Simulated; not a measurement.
# SbOs2Na3O6, a composed functional: a self-consistent calculation at fixed positions

Program: an electronic-structure code (development build), plane waves with its own PAW datasets. The cell is a known structure type with other elements put in, then strained and with its atoms displaced. It was generated, and needn't be a real material.

## Input

Lengths are in Å, energies in eV and positions fractional. Keys for the starting density, mixing and convergence are left out.

```yaml
crystal:
  lattice:
    - [2.816146, 4.95584, 0.124223]
    - [2.686909, -4.881031, -0.030489]
    - [1.770165, -0.062775, -5.654192]
  atoms:
    - { symbol: Sb, position: [0.035273, 0.032681, 0.968835] }
    - { symbol: Os, position: [0.672224, 0.34598, 0.021258] }
    - { symbol: Os, position: [0.328031, 0.685802, 0.980138] }
    - { symbol: Na, position: [0.511882, 0.489539, 0.493714] }
    - { symbol: Na, position: [0.864954, 0.128734, 0.538386] }
    - { symbol: Na, position: [0.149101, 0.854075, 0.488488] }
    - { symbol: O, position: [0.622101, 0.939477, 0.215908] }
    - { symbol: O, position: [0.058762, 0.368328, 0.759481] }
    - { symbol: O, position: [0.409975, 0.100677, 0.792684] }
    - { symbol: O, position: [0.969665, 0.632543, 0.187638] }
    - { symbol: O, position: [0.747999, 0.745378, 0.797784] }
    - { symbol: O, position: [0.219099, 0.236484, 0.19148] }
kpoints:
  mp_grid: { grid: [4, 4, 3], shift: [0.0, 0.5, 0.0] }
magnetization:
  spin_polarized: false
scf:
  occupations: { method: fermi_dirac }
  lower_state_search: "off"
hamiltonian:
  pseudopotentials: { kind: paw }
  xc: { exchange: { slater: 0.14, b88: 0.86 }, correlation: lyp }
basis:
  ecutwfc: 420
```

## Result

- Free energy: -37025.2650 eV per cell, -3085.4388 eV per atom (its zero depends on the PAW datasets)
- Energy extrapolated to zero smearing: -37025.1895 eV per cell
- Valence electrons: 110
- k-points at the start of the run: 24
- Spin: not polarised

Electrons near each atom are the smooth valence density's integral over a sphere (radii in Å: Sb 1.40, Os 1.40, Na 1.40, O 0.95). The spheres may overlap, only waves up to 11 Å⁻¹ are summed, and the values aren't ionic charges.

| Atom | Electrons |
|---|---|
| Sb 1 | 13.64 |
| Os 2 | 14.65 |
| Os 3 | 14.62 |
| Na 4 | 8.34 |
| Na 5 | 8.67 |
| Na 6 | 8.36 |
| O 7 | 5.55 |
| O 8 | 5.67 |
| O 9 | 5.68 |
| O 10 | 5.66 |
| O 11 | 5.66 |
| O 12 | 5.70 |

Long-wave Fourier components of the smooth valence density, as its integral over the cell times exp(-iG·r), in electrons:

| h k l | d, Å | Re | Im |
|---|---|---|---|
| 0 0 1 | 5.681 | 23.7 | 3.75 |
| 1 -1 0 | 4.915 | 4.54 | -1.45 |
| 1 0 0 | 4.718 | 4.32 | -2.28 |
| 0 1 0 | 4.584 | 4.01 | -2.23 |
| 1 0 1 | 4.148 | -0.99 | -0.44 |
| 0 1 1 | 4.131 | -0.13 | 1.33 |
| 1 -1 -1 | 3.775 | -1.31 | -4.37 |
| 1 -1 1 | 3.662 | -8.52 | 0.59 |
| 1 0 -1 | 3.267 | -1.57 | -3.63 |
| 0 1 -1 | 3.186 | -3.48 | -2.31 |
| 0 0 2 | 2.841 | 20.9 | -1.10 |
| 2 -1 0 | 2.828 | 4.94 | 3.46 |
| 0 1 2 | 2.757 | -7.29 | 4.07 |
| 1 -2 0 | 2.742 | 4.55 | 8.18 |

This state isn't known to be the ground state.
